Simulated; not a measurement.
# Sb4Os4, r2SCAN: a self-consistent calculation at fixed positions

Program: an electronic-structure code (development build), plane waves with its own PAW datasets. The cell is a known structure type with other elements put in, at an estimated volume. It was generated, and needn't be a real material.

## Input

Lengths are in Å, energies in eV and positions fractional. Keys for the starting density, mixing and convergence are left out.

```yaml
crystal:
  lattice:
    - [5.336581, 0.0, 0.0]
    - [0.0, 5.336581, 0.0]
    - [0.0, 0.0, 5.336581]
  atoms:
    - { symbol: Sb, position: [0.842, 0.842, 0.842] }
    - { symbol: Sb, position: [0.658, 0.158, 0.342] }
    - { symbol: Sb, position: [0.342, 0.658, 0.158] }
    - { symbol: Sb, position: [0.158, 0.342, 0.658] }
    - { symbol: Os, position: [0.135, 0.135, 0.135] }
    - { symbol: Os, position: [0.365, 0.865, 0.635] }
    - { symbol: Os, position: [0.635, 0.365, 0.865] }
    - { symbol: Os, position: [0.865, 0.635, 0.365] }
kpoints:
  mp_grid: { grid: [4, 4, 4], shift: [0.0, 0.0, 0.0] }
magnetization:
  spin_polarized: false
scf:
  occupations: { method: methfessel_paxton, width: 0.0199 }
  lower_state_search: "off"
hamiltonian:
  pseudopotentials: { kind: paw }
  xc: r2scan
basis:
  ecutwfc: 500
```

## Result

- Free energy: -71580.3845 eV per cell, -8947.5481 eV per atom (its zero depends on the PAW datasets)
- Energy extrapolated to zero smearing: -71580.3842 eV per cell
- Valence electrons: 124
- k-points at the start of the run: 11
- Spin: not polarised

Electrons near each atom are the smooth valence density's integral over a sphere (radii in Å: Sb 1.40, Os 1.40). The spheres may overlap, only waves up to 11 Å⁻¹ are summed, and the values aren't ionic charges.

| Atom | Electrons |
|---|---|
| Sb 1 | 13.20 |
| Sb 2 | 13.20 |
| Sb 3 | 13.20 |
| Sb 4 | 13.20 |
| Os 5 | 14.76 |
| Os 6 | 14.76 |
| Os 7 | 14.76 |
| Os 8 | 14.76 |

Long-wave Fourier components of the smooth valence density, as its integral over the cell times exp(-iG·r), in electrons:

| h k l | d, Å | Re | Im |
|---|---|---|---|
| 0 1 1 | 3.773 | 0.00 | -3.04 |
| 0 1 -1 | 3.773 | 0.00 | -3.04 |
| 1 0 1 | 3.773 | 0.00 | -3.04 |
| 1 0 -1 | 3.773 | 0.00 | 3.04 |
| 1 1 0 | 3.773 | 0.00 | -3.04 |
| 1 -1 0 | 3.773 | 0.00 | -3.04 |
| 1 1 1 | 3.081 | 16.8 | -5.44 |
| 1 1 -1 | 3.081 | 16.8 | 5.44 |
| 1 -1 1 | 3.081 | 16.8 | 5.44 |
| 1 -1 -1 | 3.081 | 16.8 | -5.44 |
| 0 0 2 | 2.668 | -16.8 | 0.00 |
| 0 2 0 | 2.668 | -16.8 | 0.00 |
| 2 0 0 | 2.668 | -16.8 | 0.00 |
| 0 1 2 | 2.387 | 0.00 | -3.70 |

This state isn't known to be the ground state.
